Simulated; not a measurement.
# Si4Tb2Co2, r2SCAN: a self-consistent calculation at fixed positions

Program: an electronic-structure code (development build), plane waves with its own PAW datasets. The cell matches entry 1541017 of the Crystallography Open Database, at 1.006 times its volume per atom.

## Input

Lengths are in Å, energies in eV and positions fractional. Keys for the starting density, mixing and convergence are left out.

```yaml
crystal:
  lattice:
    - [2.02430667, 8.15633782, 0.0]
    - [2.02430667, -8.15633782, 0.0]
    - [0.0, 0.0, -3.97948334]
  atoms:
    - { symbol: Si, position: [0.2638, 0.7362, 0.25], spin: 0.0 }
    - { symbol: Si, position: [0.7362, 0.2638, 0.75], spin: 0.0 }
    - { symbol: Tb, position: [0.1117, 0.8883, 0.75], spin: 6.0 }
    - { symbol: Tb, position: [0.8883, 0.1117, 0.25], spin: -6.0 }
    - { symbol: Si, position: [0.4456, 0.5544, 0.75], spin: 0.0 }
    - { symbol: Si, position: [0.5544, 0.4456, 0.25], spin: 0.0 }
    - { symbol: Co, position: [0.6827, 0.3173, 0.25], spin: 3.0 }
    - { symbol: Co, position: [0.3173, 0.6827, 0.75], spin: -3.0 }
kpoints:
  mp_grid: { grid: [5, 5, 5], shift: [0.5, 0.5, 0.0] }
magnetization:
  spin_polarized: true
scf:
  occupations: { method: fermi_dirac }
hamiltonian:
  pseudopotentials: { kind: paw }
  xc: r2scan
basis:
  ecutwfc: 500
```

## Result

- Free energy: -32738.1256 eV per cell, -4092.2657 eV per atom (its zero depends on the PAW datasets)
- Energy extrapolated to zero smearing: -32738.0587 eV per cell
- Valence electrons: 88
- k-points at the start of the run: 27
- Spin: collinear
- Total spin moment of the cell: about 0.0 μB

Electrons near each atom are the smooth valence density's integral over a sphere (radii in Å: Si 1.40, Tb 1.40, Co 1.39). The spheres may overlap, only waves up to 11 Å⁻¹ are summed, and the values aren't ionic charges. The spin moments are the program's own, from other spheres that don't overlap.

| Atom | Electrons | Spin moment, μB |
|---|---|---|
| Si 1 | 3.88 | 0.00 |
| Si 2 | 3.88 | 0.00 |
| Tb 3 | 16.78 | 6.03 |
| Tb 4 | 16.78 | -6.03 |
| Si 5 | 3.58 | 0.01 |
| Si 6 | 3.58 | -0.01 |
| Co 7 | 17.53 | 0.05 |
| Co 8 | 17.53 | -0.05 |

Long-wave Fourier components of the smooth valence density, as its integral over the cell times exp(-iG·r), in electrons:

| h k l | d, Å | Re | Im |
|---|---|---|---|
| 1 -1 0 | 8.156 | -17.2 | 0.00 |
| 2 -2 0 | 4.078 | -25.5 | 0.00 |
| 0 1 0 | 3.929 | 5.33 | 0.00 |
| 1 0 0 | 3.929 | 5.33 | 0.00 |
| 1 -1 1 | 3.576 | 3.46 | 0.00 |
| 1 -1 -1 | 3.576 | -3.46 | 0.00 |
| 1 -2 0 | 3.247 | 12.2 | 0.00 |
| 2 -1 0 | 3.247 | 12.2 | 0.00 |
| 2 -2 1 | 2.848 | 29.2 | 0.00 |
| 2 -2 -1 | 2.848 | -29.2 | 0.00 |
| 0 1 1 | 2.796 | -35.0 | 0.00 |
| 0 1 -1 | 2.796 | 35.0 | 0.00 |
| 1 0 1 | 2.796 | 35.0 | 0.00 |
| 1 0 -1 | 2.796 | -35.0 | 0.00 |

This state isn't known to be the ground state. An open f shell has many self-consistent states, and a run often ends in a higher one.
